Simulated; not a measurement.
# V8As6, PBE: a self-consistent calculation at fixed positions

Program: an electronic-structure code (development build), plane waves with its own PAW datasets. The cell is a crystal's, with a point defect. It was generated, and needn't be a real material.

## Input

Lengths are in Å, energies in eV and positions fractional. Keys for the starting density, mixing and convergence are left out.

```yaml
crystal:
  lattice:
    - [-0.001188, 3.371321, -0.000513]
    - [6.818695, -1.688064, 0.00144]
    - [1.672829, 0.000783, -9.022273]
  atoms:
    - { symbol: V, position: [0.090137, 0.148279, 0.731253] }
    - { symbol: As, position: [0.921507, 0.867804, 0.264326] }
    - { symbol: V, position: [0.996836, 0.999168, 0.011531] }
    - { symbol: As, position: [0.868239, 0.641971, 0.64608] }
    - { symbol: As, position: [0.185527, 0.363653, 0.350838] }
    - { symbol: V, position: [0.985026, 0.998605, 0.505802] }
    - { symbol: V, position: [0.418693, 0.87076, 0.724298] }
    - { symbol: V, position: [0.565531, 0.126976, 0.276904] }
    - { symbol: V, position: [0.217617, 0.444055, 0.819001] }
    - { symbol: V, position: [0.769067, 0.554049, 0.180849] }
    - { symbol: As, position: [0.360204, 0.715471, 0.989276] }
    - { symbol: As, position: [0.653553, 0.283209, 0.012165] }
    - { symbol: As, position: [0.656748, 0.31466, 0.551418] }
    - { symbol: V, position: [0.342928, 0.678663, 0.445473] }
kpoints:
  mp_grid: { grid: [6, 3, 2], shift: [0.5, 0.0, 0.5] }
magnetization:
  spin_polarized: false
scf:
  occupations: { method: fermi_dirac }
  lower_state_search: "off"
hamiltonian:
  pseudopotentials: { kind: paw }
  xc: pbe
basis:
  ecutwfc: 420
```

## Result

- Free energy: -52437.0226 eV per cell, -3745.5016 eV per atom (its zero depends on the PAW datasets)
- Energy extrapolated to zero smearing: -52436.7894 eV per cell
- Valence electrons: 194
- k-points at the start of the run: 18
- Spin: not polarised

Electrons near each atom are the smooth valence density's integral over a sphere (radii in Å: V 1.40, As 1.40). The spheres may overlap, only waves up to 11 Å⁻¹ are summed, and the values aren't ionic charges.

| Atom | Electrons |
|---|---|
| V 1 | 12.66 |
| As 2 | 14.70 |
| V 3 | 12.34 |
| As 4 | 14.71 |
| As 5 | 14.69 |
| V 6 | 12.52 |
| V 7 | 12.50 |
| V 8 | 12.52 |
| V 9 | 12.45 |
| V 10 | 12.44 |
| As 11 | 14.33 |
| As 12 | 14.36 |
| As 13 | 14.44 |
| V 14 | 12.43 |

Long-wave Fourier components of the smooth valence density, as its integral over the cell times exp(-iG·r), in electrons:

| h k l | d, Å | Re | Im |
|---|---|---|---|
| 0 0 1 | 9.023 | -10.2 | -2.29 |
| 0 1 0 | 6.704 | 0.20 | -0.82 |
| 0 1 1 | 5.922 | -0.24 | -0.55 |
| 0 1 -1 | 4.966 | 2.05 | 3.76 |
| 0 0 2 | 4.511 | 0.45 | -3.57 |
| 0 1 2 | 4.105 | 5.80 | -4.19 |
| 0 1 -2 | 3.462 | -9.96 | -0.06 |
| 0 2 0 | 3.352 | -8.83 | 3.26 |
| 0 2 1 | 3.348 | 5.11 | -3.98 |
| 1 -1 0 | 3.270 | 4.62 | -1.58 |
| 1 0 0 | 3.269 | 9.35 | 0.59 |
| 1 -1 -1 | 3.119 | 2.54 | 7.47 |
| 1 0 1 | 3.118 | 7.64 | 0.81 |
| 1 -1 1 | 3.032 | -12.8 | -3.25 |

This state isn't known to be the ground state.
